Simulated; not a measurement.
# Cd2In4S8, a composed functional: a self-consistent calculation at fixed positions

Program: an electronic-structure code (development build), plane waves with its own PAW datasets. The cell is strained, with displaced atoms. It was generated, and needn't be a real material.

## Input

Lengths are in Å, energies in eV and positions fractional. Keys for the starting density, mixing and convergence are left out.

```yaml
crystal:
  lattice:
    - [-0.101445, 5.358129, 5.475497]
    - [5.405289, 0.018814, 5.355238]
    - [5.354208, 5.18679, 0.069895]
  atoms:
    - { symbol: Cd, position: [0.024518, 0.01875, 0.967615] }
    - { symbol: Cd, position: [0.251513, 0.273134, 0.215261] }
    - { symbol: In, position: [0.627062, 0.658499, 0.623352] }
    - { symbol: In, position: [0.133972, 0.614832, 0.650598] }
    - { symbol: In, position: [0.6405, 0.598739, 0.129809] }
    - { symbol: In, position: [0.632684, 0.131401, 0.574645] }
    - { symbol: S, position: [0.354371, 0.396257, 0.373509] }
    - { symbol: S, position: [0.360521, 0.887184, 0.886253] }
    - { symbol: S, position: [0.354697, 0.406351, 0.886553] }
    - { symbol: S, position: [0.863589, 0.403385, 0.859872] }
    - { symbol: S, position: [0.827977, 0.393722, 0.386213] }
    - { symbol: S, position: [0.864675, 0.886562, 0.859568] }
    - { symbol: S, position: [0.3851, 0.800106, 0.424144] }
    - { symbol: S, position: [0.838192, 0.873947, 0.434054] }
kpoints:
  mp_grid: { grid: [3, 3, 3], shift: [0.5, 0.0, 0.5] }
magnetization:
  spin_polarized: false
scf:
  occupations: { method: fermi_dirac }
  lower_state_search: "off"
hamiltonian:
  pseudopotentials: { kind: paw }
  xc: { exchange: { slater: 0.16, pbe: 0.84 }, correlation: lyp }
basis:
  ecutwfc: 420
```

## Result

- Free energy: -45858.0139 eV per cell, -3275.5724 eV per atom (its zero depends on the PAW datasets)
- Energy extrapolated to zero smearing: -45858.0139 eV per cell
- Valence electrons: 140
- k-points at the start of the run: 14
- Spin: not polarised

Electrons near each atom are the smooth valence density's integral over a sphere (radii in Å: Cd 1.40, In 1.40, S 1.32). The spheres may overlap, only waves up to 11 Å⁻¹ are summed, and the values aren't ionic charges.

| Atom | Electrons |
|---|---|
| Cd 1 | 19.05 |
| Cd 2 | 19.18 |
| In 3 | 11.64 |
| In 4 | 11.58 |
| In 5 | 11.51 |
| In 6 | 11.63 |
| S 7 | 5.42 |
| S 8 | 5.54 |
| S 9 | 5.83 |
| S 10 | 5.48 |
| S 11 | 5.46 |
| S 12 | 5.35 |
| S 13 | 5.46 |
| S 14 | 5.62 |

Long-wave Fourier components of the smooth valence density, as the integral over the cell of the density times exp(-iG·r), in electrons:

| h k l | d, Å | Re | Im |
|---|---|---|---|
| 1 0 0 | 6.338 | 1.06 | -3.15 |
| 1 1 1 | 6.180 | 2.40 | -2.60 |
| 0 1 0 | 6.149 | -4.12 | -1.79 |
| 0 0 1 | 6.070 | 2.48 | 2.96 |
| 0 1 1 | 5.429 | -7.98 | 0.42 |
| 1 1 0 | 5.378 | 0.33 | -1.31 |
| 1 0 1 | 5.259 | 6.96 | -3.02 |
| 1 0 -1 | 3.837 | 29.6 | -16.3 |
| 1 -1 0 | 3.832 | 30.6 | 4.42 |
| 2 1 1 | 3.829 | 30.8 | 0.40 |
| 1 2 1 | 3.804 | 31.4 | -4.14 |
| 1 1 2 | 3.725 | 28.4 | 10.9 |
| 0 1 -1 | 3.695 | 30.0 | -12.5 |
| 1 -1 -1 | 3.306 | 28.9 | 16.7 |

This state isn't known to be the ground state.
